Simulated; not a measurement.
# Be2La2Te2, PBEsol: a self-consistent calculation at fixed positions

Program: an electronic-structure code (development build), plane waves with its own PAW datasets. The cell is a known structure type with other elements put in, at an estimated volume. It was generated, and needn't be a real material.

## Input

Lengths are in Å, energies in eV and positions fractional. Keys for the starting density, mixing and convergence are left out.

```yaml
crystal:
  lattice:
    - [4.513745, 0.0, 0.0]
    - [0.0, 4.513745, 0.0]
    - [0.0, 0.0, 7.527484]
  atoms:
    - { symbol: Be, position: [0.0, 0.0, 0.0] }
    - { symbol: Be, position: [0.5, 0.5, 0.0] }
    - { symbol: La, position: [0.5, 0.0, 0.659] }
    - { symbol: La, position: [0.0, 0.5, 0.341] }
    - { symbol: Te, position: [0.5, 0.0, 0.219] }
    - { symbol: Te, position: [0.0, 0.5, 0.781] }
kpoints:
  mp_grid: { grid: [4, 4, 3], shift: [0.5, 0.5, 0.0] }
magnetization:
  spin_polarized: false
scf:
  occupations: { method: methfessel_paxton, width: 0.0682 }
  lower_state_search: "off"
hamiltonian:
  pseudopotentials: { kind: paw }
  xc: pbesol
basis:
  ecutwfc: 420
```

## Result

- Free energy: -26307.0879 eV per cell, -4384.5147 eV per atom (its zero depends on the PAW datasets)
- Energy extrapolated to zero smearing: -26307.0874 eV per cell
- Valence electrons: 58
- k-points at the start of the run: 6
- Spin: not polarised

Electrons near each atom are the smooth valence density's integral over a sphere (radii in Å: Be 1.31, La 1.40, Te 1.40). The spheres may overlap, only waves up to 11 Å⁻¹ are summed, and the values aren't ionic charges.

| Atom | Electrons |
|---|---|
| Be 1 | 1.42 |
| Be 2 | 1.42 |
| La 3 | 8.23 |
| La 4 | 8.23 |
| Te 5 | 14.13 |
| Te 6 | 14.13 |

Long-wave Fourier components of the smooth valence density, as its integral over the cell times exp(-iG·r), in electrons:

| h k l | d, Å | Re | Im |
|---|---|---|---|
| 0 0 1 | 7.527 | -1.12 | 0.00 |
| 0 1 1 | 3.871 | 0.00 | -12.6 |
| 0 1 -1 | 3.871 | 0.00 | 12.6 |
| 1 0 1 | 3.871 | 0.00 | 12.6 |
| 1 0 -1 | 3.871 | 0.00 | -12.6 |
| 0 0 2 | 3.764 | -23.4 | 0.00 |
| 1 1 0 | 3.192 | -27.3 | 0.00 |
| 1 -1 0 | 3.192 | -27.3 | 0.00 |
| 1 1 1 | 2.938 | 1.39 | 0.00 |
| 1 1 -1 | 2.938 | 1.39 | 0.00 |
| 1 -1 1 | 2.938 | 1.39 | 0.00 |
| 1 -1 -1 | 2.938 | 1.39 | 0.00 |
| 0 1 2 | 2.891 | 0.00 | -13.6 |
| 0 1 -2 | 2.891 | 0.00 | 13.6 |

This state isn't known to be the ground state.
